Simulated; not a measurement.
# Bi2CaC2O8, PBE: a self-consistent calculation at fixed positions

Program: an electronic-structure code (development build), plane waves with its own PAW datasets. The cell is strained, with displaced atoms. It was generated, and needn't be a real material.

## Input

Lengths are in Å, energies in eV and positions fractional. Keys for the starting density, mixing and convergence are left out.

```yaml
crystal:
  lattice:
    - [0.029102, 3.78132, 0.064332]
    - [4.009191, 0.029092, -0.216171]
    - [2.641549, 1.720042, -10.855124]
  atoms:
    - { symbol: Bi, position: [0.688412, 0.687956, 0.619706] }
    - { symbol: Bi, position: [0.304038, 0.30667, 0.380505] }
    - { symbol: Ca, position: [0.518852, 0.505255, 0.998688] }
    - { symbol: C, position: [0.91214, 0.893624, 0.180193] }
    - { symbol: C, position: [0.083476, 0.085793, 0.824061] }
    - { symbol: O, position: [0.251031, 0.764169, 0.488032] }
    - { symbol: O, position: [0.747773, 0.251473, 0.508501] }
    - { symbol: O, position: [0.647461, 0.931418, 0.122578] }
    - { symbol: O, position: [0.236849, 0.931766, 0.125521] }
    - { symbol: O, position: [0.349872, 0.056011, 0.882501] }
    - { symbol: O, position: [0.76279, 0.078032, 0.871142] }
    - { symbol: O, position: [0.845868, 0.847373, 0.301472] }
    - { symbol: O, position: [0.165526, 0.157219, 0.694541] }
kpoints:
  mp_grid: { grid: [5, 5, 2], shift: [0.0, 0.0, 0.5] }
magnetization:
  spin_polarized: false
scf:
  occupations: { method: fermi_dirac }
  lower_state_search: "off"
hamiltonian:
  pseudopotentials: { kind: paw }
  xc: pbe
basis:
  ecutwfc: 420
```

## Result

- Free energy: -31640.2785 eV per cell, -2433.8676 eV per atom (its zero depends on the PAW datasets)
- Energy extrapolated to zero smearing: -31640.2377 eV per cell
- Valence electrons: 96
- k-points at the start of the run: 25
- Spin: not polarised

Electrons near each atom are the smooth valence density's integral over a sphere (radii in Å: Bi 1.40, Ca 1.40, C 1.06, O 0.95). The spheres may overlap, only waves up to 11 Å⁻¹ are summed, and the values aren't ionic charges.

| Atom | Electrons |
|---|---|
| Bi 1 | 12.59 |
| Bi 2 | 12.64 |
| Ca 3 | 8.45 |
| C 4 | 6.03 |
| C 5 | 5.86 |
| O 6 | 5.64 |
| O 7 | 5.63 |
| O 8 | 6.13 |
| O 9 | 6.06 |
| O 10 | 6.10 |
| O 11 | 6.12 |
| O 12 | 5.88 |
| O 13 | 5.77 |

Long-wave Fourier components of the smooth valence density, as its integral over the cell times exp(-iG·r), in electrons:

| h k l | d, Å | Re | Im |
|---|---|---|---|
| 0 0 1 | 10.725 | -6.80 | -0.18 |
| 0 0 2 | 5.362 | 8.36 | 0.21 |
| 0 1 1 | 4.004 | 16.1 | 0.30 |
| 0 1 0 | 3.846 | 15.0 | 0.39 |
| 1 0 0 | 3.745 | -8.72 | 0.41 |
| 1 0 1 | 3.700 | -9.13 | 0.32 |
| 0 1 2 | 3.662 | 8.28 | 0.26 |
| 0 0 3 | 3.575 | -1.20 | 0.38 |
| 1 0 -1 | 3.391 | -1.23 | 1.29 |
| 0 1 -1 | 3.329 | 5.59 | 0.88 |
| 1 0 2 | 3.293 | -0.92 | 0.71 |
| 0 1 3 | 3.099 | -29.2 | -0.26 |
| 1 0 -2 | 2.887 | -22.4 | -0.27 |
| 1 0 3 | 2.787 | -21.8 | -0.30 |

This state isn't known to be the ground state.
